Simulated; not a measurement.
# K2Al2Si2O8, r2SCAN: a self-consistent calculation at fixed positions

Program: an electronic-structure code (development build), plane waves with its own PAW datasets. The cell is a slab in vacuum. It was generated, and needn't be a real material.

## Input

Lengths are in Å, energies in eV and positions fractional. Keys for the starting density, mixing and convergence are left out.

```yaml
crystal:
  lattice:
    - [8.814428, 0.0, 0.0]
    - [0.024514, -5.173783, 0.0]
    - [0.0, 0.0, 20.18037705]
  atoms:
    - { symbol: K, position: [0.227423, 0.598608, 0.5777631] }
    - { symbol: K, position: [0.752707, 0.61342, 0.57879875] }
    - { symbol: Al, position: [0.064142, 0.548507, 0.4232981] }
    - { symbol: Al, position: [0.567698, 0.125647, 0.49232422] }
    - { symbol: Si, position: [0.433186, 0.603212, 0.42120125] }
    - { symbol: Si, position: [0.925103, 0.100821, 0.49723368] }
    - { symbol: O, position: [0.244006, 0.543893, 0.43359781] }
    - { symbol: O, position: [0.749203, 0.084582, 0.49551483] }
    - { symbol: O, position: [0.00246, 0.829524, 0.48364312] }
    - { symbol: O, position: [0.498871, 0.392366, 0.49079373] }
    - { symbol: O, position: [0.987855, 0.184167, 0.57557111] }
    - { symbol: O, position: [0.498872, 0.884316, 0.43283862] }
    - { symbol: O, position: [0.004873, 0.249397, 0.44037936] }
    - { symbol: O, position: [0.485603, 0.976248, 0.57775991] }
kpoints:
  mp_grid: { grid: [2, 4, 1], shift: [0.5, 0.0, 0.0] }
magnetization:
  spin_polarized: false
scf:
  occupations: { method: fermi_dirac, width: 0.0518 }
  lower_state_search: "off"
hamiltonian:
  pseudopotentials: { kind: paw }
  xc: r2scan
efield:
  axis: 3
  dipole_correction: true
basis:
  ecutwfc: 500
```

## Result

- Free energy: -9998.9095 eV per cell, -714.2078 eV per atom (its zero depends on the PAW datasets)
- Energy extrapolated to zero smearing: -9998.8734 eV per cell
- Valence electrons: 80
- k-points at the start of the run: 4
- Spin: not polarised

Electrons near each atom are the smooth valence density's integral over a sphere (radii in Å: K 1.40, Al 1.40, Si 1.40, O 0.95). The spheres may overlap, only waves up to 11 Å⁻¹ are summed, and the values aren't ionic charges.

| Atom | Electrons |
|---|---|
| K 1 | 7.79 |
| K 2 | 7.79 |
| Al 3 | 4.01 |
| Al 4 | 5.32 |
| Si 5 | 5.08 |
| Si 6 | 7.81 |
| O 7 | 5.90 |
| O 8 | 6.05 |
| O 9 | 5.86 |
| O 10 | 5.88 |
| O 11 | 5.65 |
| O 12 | 5.86 |
| O 13 | 6.00 |
| O 14 | 5.44 |

Long-wave Fourier components of the smooth valence density, as the integral over the cell of the density times exp(-iG·r), in electrons:

| h k l | d, Å | Re | Im |
|---|---|---|---|
| 0 0 1 | 20.180 | -73.3 | 2.42 |
| 0 0 2 | 10.090 | 55.4 | -3.49 |
| 1 0 0 | 8.814 | 1.30 | -0.14 |
| 1 0 1 | 8.078 | -4.69 | 0.47 |
| 1 0 -1 | 8.078 | 1.80 | -1.63 |
| 0 0 3 | 6.727 | -31.6 | 2.33 |
| 1 0 2 | 6.638 | 7.33 | 0.93 |
| 1 0 -2 | 6.638 | -3.86 | 4.11 |
| 1 0 3 | 5.348 | -8.40 | -3.68 |
| 1 0 -3 | 5.348 | 4.62 | -6.43 |
| 0 1 0 | 5.174 | -1.04 | 1.63 |
| 0 0 4 | 5.045 | 8.33 | 1.15 |
| 0 1 1 | 5.012 | -0.71 | -0.62 |
| 0 1 -1 | 5.012 | 1.26 | -1.07 |

This state isn't known to be the ground state.
